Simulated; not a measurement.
# Br6Ti2, PBE: a self-consistent calculation at fixed positions

Program: an electronic-structure code (development build), plane waves with its own PAW datasets. The cell matches entry 1535636 of the Crystallography Open Database, at 1.027 times its volume per atom.

## Input

Lengths are in Å, energies in eV and positions fractional. Keys for the starting density, mixing and convergence are left out.

```yaml
crystal:
  lattice:
    - [6.536394, 0.0, 0.0]
    - [-3.268197, 5.660691, 0.0]
    - [-3.268197, 1.886897, 6.266654]
  atoms:
    - { symbol: Br, position: [0.7321, 0.9209, 0.2391] }
    - { symbol: Br, position: [0.0791, 0.5721, 0.2391] }
    - { symbol: Br, position: [0.4279, 0.2679, 0.2391] }
    - { symbol: Br, position: [0.2679, 0.0791, 0.7609] }
    - { symbol: Br, position: [0.9209, 0.4279, 0.7609] }
    - { symbol: Br, position: [0.5721, 0.7321, 0.7609] }
    - { symbol: Ti, position: [0.3336, 0.6664, 0.0008] }
    - { symbol: Ti, position: [0.6664, 0.3336, 0.9992] }
kpoints:
  mp_grid: { grid: [4, 4, 3], shift: [0.5, 0.5, 0.5] }
magnetization:
  spin_polarized: false
scf:
  occupations: { method: fermi_dirac }
  lower_state_search: "off"
hamiltonian:
  pseudopotentials: { kind: paw }
  xc: pbe
basis:
  ecutwfc: 420
```

## Result

- Free energy: -21708.0167 eV per cell, -2713.5021 eV per atom (its zero depends on the PAW datasets)
- Energy extrapolated to zero smearing: -21707.8374 eV per cell
- Valence electrons: 66
- k-points at the start of the run: 24
- Spin: not polarised

Electrons near each atom are the smooth valence density's integral over a sphere (radii in Å: Br 1.40, Ti 1.40). The spheres may overlap, only waves up to 11 Å⁻¹ are summed, and the values aren't ionic charges.

| Atom | Electrons |
|---|---|
| Br 1 | 6.09 |
| Br 2 | 6.09 |
| Br 3 | 6.09 |
| Br 4 | 6.09 |
| Br 5 | 6.09 |
| Br 6 | 6.09 |
| Ti 7 | 10.72 |
| Ti 8 | 10.72 |

Long-wave Fourier components of the smooth valence density, as its integral over the cell times exp(-iG·r), in electrons:

| h k l | d, Å | Re | Im |
|---|---|---|---|
| 0 0 1 | 6.267 | 23.0 | 0.00 |
| 1 0 0 | 5.420 | -11.3 | 0.00 |
| 1 -1 -1 | 5.420 | -11.3 | 0.00 |
| 0 1 0 | 5.420 | -11.3 | 0.00 |
| 1 0 -1 | 4.849 | -10.2 | 0.00 |
| 1 -1 0 | 4.849 | -10.2 | 0.00 |
| 0 1 1 | 4.849 | -10.2 | 0.00 |
| 1 0 1 | 3.616 | -7.68 | 0.00 |
| 1 -1 -2 | 3.616 | -7.68 | 0.00 |
| 0 1 -1 | 3.616 | -7.68 | 0.00 |
| 2 -1 -1 | 3.268 | 5.57 | 0.00 |
| 1 1 0 | 3.268 | 5.57 | 0.00 |
| 1 -2 -1 | 3.268 | 5.57 | 0.00 |
| 0 0 2 | 3.133 | -3.34 | 0.00 |

This state isn't known to be the ground state.
